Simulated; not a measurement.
# YSi2, a composed functional: a self-consistent calculation at fixed positions

Program: an electronic-structure code (development build), plane waves with its own PAW datasets. The cell matches entry 4344493 of the Crystallography Open Database, at 1.001 times its volume per atom.

## Input

Lengths are in Å, energies in eV and positions fractional. Keys for the starting density, mixing and convergence are left out.

```yaml
crystal:
  lattice:
    - [3.831342, 0.0, 0.0]
    - [-1.915671, 3.318042, 0.0]
    - [0.0, 0.0, 4.141451]
  atoms:
    - { symbol: "Y", position: [0.0, 0.0, 0.0] }
    - { symbol: Si, position: [0.3333, 0.6667, 0.5] }
    - { symbol: Si, position: [0.6666, 0.3333, 0.5] }
kpoints:
  mp_grid: { grid: [3, 3, 3], shift: [0, 0, 0] }
magnetization:
  spin_polarized: false
scf:
  occupations: { method: fermi_dirac }
hamiltonian:
  pseudopotentials: { kind: paw }
  xc:
    exchange: pbe
    correlation: pbe
    exx: { coeff: 0.151, omega: 0.209 }
basis:
  ecutwfc: 420
```

## Result

The hybrid ran on the mesh above. Its free energy and density were then corrected to a 5×5×4 mesh, by adding the change that a PBE run showed between the two meshes.

- Free energy: -5123.7410 eV per cell, -1707.9137 eV per atom (its zero depends on the PAW datasets)
- Valence electrons: 19
- k-points at the start of the run: 8
- Spin: not polarised

Electrons near each atom are the smooth valence density's integral over a sphere (radii in Å: Y 1.40, Si 1.40). The spheres may overlap, only waves up to 11 Å⁻¹ are summed, and the values aren't ionic charges.

| Atom | Electrons |
|---|---|
| Y 1 | 8.98 |
| Si 2 | 3.96 |
| Si 3 | 3.96 |

Long-wave Fourier components of the smooth valence density, as its integral over the cell times exp(-iG·r), in electrons:

| h k l | d, Å | Re | Im |
|---|---|---|---|
| 0 0 1 | 4.141 | 2.97 | 0.00 |
| 0 1 0 | 3.318 | 4.42 | 0.00 |
| 1 0 0 | 3.318 | 4.42 | 0.00 |
| 1 -1 0 | 3.318 | 4.42 | 0.00 |
| 0 1 1 | 2.590 | 4.96 | 0.00 |
| 0 1 -1 | 2.590 | 4.96 | 0.00 |
| 1 0 1 | 2.590 | 4.96 | 0.00 |
| 1 0 -1 | 2.590 | 4.96 | 0.00 |
| 1 -1 1 | 2.590 | 4.96 | 0.00 |
| 1 -1 -1 | 2.590 | 4.96 | 0.00 |
| 0 0 2 | 2.071 | 3.18 | 0.00 |
| 1 1 0 | 1.916 | 2.47 | 0.00 |
| 1 -2 0 | 1.916 | 2.47 | 0.00 |
| 2 -1 0 | 1.916 | 2.47 | 0.00 |

This state isn't known to be the ground state.
